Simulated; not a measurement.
# Ti2O4, PBE with spin-orbit coupling: a self-consistent calculation at fixed positions

Program: an electronic-structure code (development build), plane waves with its own PAW datasets. The cell matches entry 1530151 of the Crystallography Open Database, at 1.000 times its volume per atom.

## Input

Lengths are in Å, energies in eV and positions fractional. Keys for the starting density, mixing and convergence are left out.

```yaml
crystal:
  lattice:
    - [-1.89, 1.89, 4.755]
    - [1.89, -1.89, 4.755]
    - [1.89, 1.89, -4.755]
  atoms:
    - { symbol: Ti, position: [0.0, 0.0, 0.0], spin: 1, spin_axis: [0.34649, 0.34649, -0.87172] }
    - { symbol: Ti, position: [0.75, 0.25, 0.5], spin: 1, spin_axis: [0.34649, 0.34649, -0.87172] }
    - { symbol: O, position: [0.1775, 0.1775, 0.0] }
    - { symbol: O, position: [0.9275, 0.4275, 0.5] }
    - { symbol: O, position: [0.5725, 0.0725, 0.5] }
    - { symbol: O, position: [0.8225, 0.8225, 0.0] }
kpoints:
  mp_grid: { grid: [5, 5, 7], shift: [0.5, 0.5, 0.0] }
magnetization:
  noncollinear: true
  spin_orbit: true
scf:
  occupations: { method: fermi_dirac, width: 0.0369 }
hamiltonian:
  pseudopotentials: { kind: paw_fr }
  xc: pbe
basis:
  ecutwfc: 420
```

## Result

- Free energy: -7272.9770 eV per cell, -1212.1628 eV per atom (its zero depends on the PAW datasets)
- Energy extrapolated to zero smearing: -7272.9770 eV per cell
- Valence electrons: 48
- k-points at the start of the run: 54
- Spin: spinor wavefunctions, with every site's spin moment under 0.01 μB

Electrons near each atom are the smooth valence density's integral over a sphere (radii in Å: Ti 1.40, O 0.95). The spheres may overlap, only waves up to 11 Å⁻¹ are summed, and the values aren't ionic charges.

| Atom | Electrons |
|---|---|
| Ti 1 | 13.05 |
| Ti 2 | 13.05 |
| O 3 | 5.91 |
| O 4 | 5.91 |
| O 5 | 5.91 |
| O 6 | 5.91 |

Long-wave Fourier components of the smooth valence density, as its integral over the cell times exp(-iG·r), in electrons:

| h k l | d, Å | Re | Im |
|---|---|---|---|
| 1 0 -1 | 3.513 | 12.3 | -12.3 |
| 0 1 0 | 3.513 | 12.3 | -12.3 |
| 0 1 -1 | 3.513 | 12.3 | 12.3 |
| 1 0 0 | 3.513 | 12.3 | 12.3 |
| 2 1 -2 | 2.429 | -1.59 | -1.59 |
| 1 2 -2 | 2.429 | -1.59 | 1.59 |
| 1 2 -1 | 2.429 | -1.59 | -1.59 |
| 2 1 -1 | 2.429 | -1.59 | 1.59 |
| 2 2 -2 | 2.377 | 7.82 | 0.00 |
| 2 0 -1 | 2.330 | 2.50 | 0.00 |
| 0 2 -1 | 2.330 | 2.50 | 0.00 |
| 1 1 0 | 2.330 | 2.50 | 0.00 |
| 1 1 -2 | 2.330 | 2.50 | 0.00 |
| 1 -1 1 | 1.890 | 20.5 | 0.00 |

This state isn't known to be the ground state.
